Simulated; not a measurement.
# B2I6, PBE with spin-orbit coupling: a self-consistent calculation at fixed positions

Program: an electronic-structure code (development build), plane waves with its own PAW datasets. The cell is a slab in vacuum. It was generated, and needn't be a real material.

## Input

Lengths are in Å, energies in eV and positions fractional. Keys for the starting density, mixing and convergence are left out.

```yaml
crystal:
  lattice:
    - [11.905816, 0.0, 0.0]
    - [0.06547, 7.140661, 0.0]
    - [0.0, 0.0, 12.700518]
  atoms:
    - { symbol: B, position: [0.415516, 0.284436, 0.137391] }
    - { symbol: B, position: [0.083664, 0.747877, 0.146306] }
    - { symbol: I, position: [0.567917, 0.249791, 0.208684] }
    - { symbol: I, position: [0.242838, 0.743368, 0.052595] }
    - { symbol: I, position: [0.910683, 0.252789, 0.254432] }
    - { symbol: I, position: [0.917107, 0.756039, 0.061468] }
    - { symbol: I, position: [0.275685, 0.243305, 0.231196] }
    - { symbol: I, position: [0.580908, 0.75989, 0.028221] }
kpoints:
  mp_grid: { grid: [2, 3, 1], shift: [0.0, 0.5, 0.0] }
magnetization:
  noncollinear: true
  spin_orbit: true
scf:
  occupations: { method: fermi_dirac }
hamiltonian:
  pseudopotentials: { kind: paw_fr }
  xc: pbe
basis:
  ecutwfc: 420
```

## Result

- Free energy: -45401.4604 eV per cell, -5675.1826 eV per atom (its zero depends on the PAW datasets)
- Energy extrapolated to zero smearing: -45401.2362 eV per cell
- Valence electrons: 108
- k-points at the start of the run: 4
- Spin: spinor wavefunctions, with every site's spin moment under 0.01 μB

Electrons near each atom are the smooth valence density's integral over a sphere (radii in Å: B 1.15, I 1.40). The spheres may overlap, only waves up to 11 Å⁻¹ are summed, and the values aren't ionic charges.

| Atom | Electrons |
|---|---|
| B 1 | 2.63 |
| B 2 | 2.26 |
| I 3 | 15.13 |
| I 4 | 15.04 |
| I 5 | 14.97 |
| I 6 | 15.01 |
| I 7 | 15.13 |
| I 8 | 14.98 |

Long-wave Fourier components of the smooth valence density, as its integral over the cell times exp(-iG·r), in electrons:

| h k l | d, Å | Re | Im |
|---|---|---|---|
| 0 0 1 | 12.700 | 56.1 | -67.3 |
| 1 0 0 | 11.905 | -2.97 | -3.49 |
| 1 0 1 | 8.686 | -8.36 | -2.26 |
| 1 0 -1 | 8.686 | -1.31 | -1.92 |
| 0 1 0 | 7.141 | 0.69 | 0.09 |
| 0 0 2 | 6.350 | -6.85 | -39.3 |
| 0 1 1 | 6.224 | -30.0 | 36.8 |
| 0 1 -1 | 6.224 | 31.1 | 37.0 |
| 1 1 0 | 6.149 | -0.61 | 8.41 |
| 1 -1 0 | 6.099 | 0.05 | -6.67 |
| 2 0 0 | 5.953 | 5.17 | 5.70 |
| 1 0 2 | 5.603 | -5.70 | 4.87 |
| 1 0 -2 | 5.603 | 3.17 | -1.25 |
| 1 1 1 | 5.534 | 7.57 | 7.18 |

A later search on this cell and these settings reached a state 27 meV per atom lower, so the state above isn't the ground state.
